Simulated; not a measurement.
# BeIr, r2SCAN: a self-consistent calculation at fixed positions

Program: an electronic-structure code (development build), plane waves with its own PAW datasets. The cell is a known structure type with other elements put in, then strained and with its atoms displaced. It was generated, and needn't be a real material.

## Input

Lengths are in Å, energies in eV and positions fractional. Keys for the starting density, mixing and convergence are left out.

```yaml
crystal:
  lattice:
    - [2.887393, 0.059308, 0.011165]
    - [0.059308, 2.754754, 0.047495]
    - [0.011165, 0.047495, 2.801116]
  atoms:
    - { symbol: Be, position: [0.000646, 0.986525, 0.002828] }
    - { symbol: Ir, position: [0.489237, 0.497331, 0.500819] }
kpoints:
  mp_grid: { grid: [6, 6, 6], shift: [0.0, 0.0, 0.5] }
magnetization:
  spin_polarized: false
scf:
  occupations: { method: fermi_dirac, width: 0.1239 }
  lower_state_search: "off"
hamiltonian:
  pseudopotentials: { kind: paw }
  xc: r2scan
basis:
  ecutwfc: 500
```

## Result

- Free energy: -12043.1888 eV per cell, -6021.5944 eV per atom (its zero depends on the PAW datasets)
- Energy extrapolated to zero smearing: -12043.1629 eV per cell
- Valence electrons: 19
- k-points at the start of the run: 108
- Spin: not polarised

Electrons near each atom are the smooth valence density's integral over a sphere (radii in Å: Be 1.31, Ir 1.40). The spheres may overlap, only waves up to 11 Å⁻¹ are summed, and the values aren't ionic charges.

| Atom | Electrons |
|---|---|
| Be 1 | 2.51 |
| Ir 2 | 16.23 |

Long-wave Fourier components of the smooth valence density, as its integral over the cell times exp(-iG·r), in electrons:

| h k l | d, Å | Re | Im |
|---|---|---|---|
| 1 0 0 | 2.885 | -9.01 | -0.66 |
| 0 0 1 | 2.800 | -8.81 | 0.04 |
| 0 1 0 | 2.752 | -8.61 | -0.10 |
| 1 1 0 | 2.034 | 5.86 | 0.49 |
| 1 0 1 | 2.016 | 5.80 | 0.35 |
| 1 0 -1 | 2.003 | 5.71 | 0.41 |
| 0 1 1 | 1.997 | 5.70 | 0.07 |
| 1 -1 0 | 1.951 | 5.37 | 0.27 |
| 0 1 -1 | 1.930 | 5.29 | 0.12 |
| 1 1 1 | 1.670 | -3.94 | -0.31 |
| 1 1 -1 | 1.623 | -3.68 | -0.33 |
| 1 -1 -1 | 1.615 | -3.65 | -0.20 |
| 1 -1 1 | 1.586 | -3.49 | -0.15 |
| 2 0 0 | 1.443 | 2.43 | 0.34 |

This state isn't known to be the ground state.
